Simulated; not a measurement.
# Ho2Te2, PBE: a self-consistent calculation at fixed positions

Program: an electronic-structure code (development build), plane waves with its own PAW datasets. The cell matches entry 4031650 of the Crystallography Open Database, at 1.013 times its volume per atom.

## Input

Lengths are in Å, energies in eV and positions fractional. Keys for the starting density, mixing and convergence are left out.

```yaml
crystal:
  lattice:
    - [3.04891351, 3.04891351, 6.09782702]
    - [6.09782702, 3.04891351, 3.04891351]
    - [3.04891351, 6.09782702, 3.04891351]
  atoms:
    - { symbol: Ho, position: [0.0, 0.0, 0.0], spin: 4, spin_axis: [0.40825, 0.8165, 0.40825] }
    - { symbol: Ho, position: [0.5, 0.5, 0.5], spin: 4, spin_axis: [0.40825, 0.8165, 0.40825] }
    - { symbol: Te, position: [0.25, 0.25, 0.25] }
    - { symbol: Te, position: [0.75, 0.75, 0.75] }
kpoints:
  mp_grid: { grid: [5, 5, 5], shift: [0.0, 0.0, 0.0] }
magnetization:
  noncollinear: true
  spin_orbit: false
scf:
  occupations: { method: gaussian, width: 0.2646 }
hamiltonian:
  pseudopotentials: { kind: paw }
  xc: pbe
basis:
  ecutwfc: 420
```

## Result

- Free energy: -36604.6112 eV per cell, -9151.1528 eV per atom (its zero depends on the PAW datasets)
- Energy extrapolated to zero smearing: -36604.5015 eV per cell
- Valence electrons: 74
- k-points at the start of the run: 19
- Spin: spinor wavefunctions
- Total spin moment of the cell: about (2.7, 5.4, 2.7) μB

Electrons near each atom are the smooth valence density's integral over a sphere (radii in Å: Ho 1.40, Te 1.40). The spheres may overlap, only waves up to 11 Å⁻¹ are summed, and the values aren't ionic charges. The spin moments are the program's own, under a smooth weight round each atom that overlaps its neighbours', so an atom can show some of a neighbour's spin and they needn't add up to the total.

| Atom | Electrons | Spin moment (x, y, z), μB |
|---|---|---|
| Ho 1 | 18.95 | 1.32, 2.64, 1.32 |
| Ho 2 | 18.95 | 1.32, 2.64, 1.32 |
| Te 3 | 14.33 | 0.00, -0.01, 0.00 |
| Te 4 | 14.33 | 0.00, -0.01, 0.00 |

Long-wave Fourier components of the smooth valence density, as its integral over the cell times exp(-iG·r), in electrons:

| h k l | d, Å | Re | Im |
|---|---|---|---|
| 2 2 2 | 3.521 | 8.45 | 0.00 |
| 1 1 0 | 3.521 | 8.48 | 0.00 |
| 1 0 1 | 3.521 | 8.48 | 0.00 |
| 0 1 1 | 3.521 | 8.48 | 0.00 |
| 1 1 2 | 3.049 | 46.5 | 0.00 |
| 1 2 1 | 3.049 | 46.5 | 0.00 |
| 2 1 1 | 3.049 | 46.5 | 0.00 |
| 3 3 2 | 2.156 | 33.7 | 0.00 |
| 3 2 3 | 2.156 | 33.7 | 0.00 |
| 0 1 -1 | 2.156 | 33.7 | 0.00 |
| 1 0 -1 | 2.156 | 33.7 | 0.00 |
| 2 3 3 | 2.156 | 33.7 | 0.00 |
| 1 -1 0 | 2.156 | 33.7 | 0.00 |
| 2 3 1 | 1.839 | 6.43 | 0.00 |

This state isn't known to be the ground state. An open f shell has many self-consistent states, and a run often ends in a higher one.
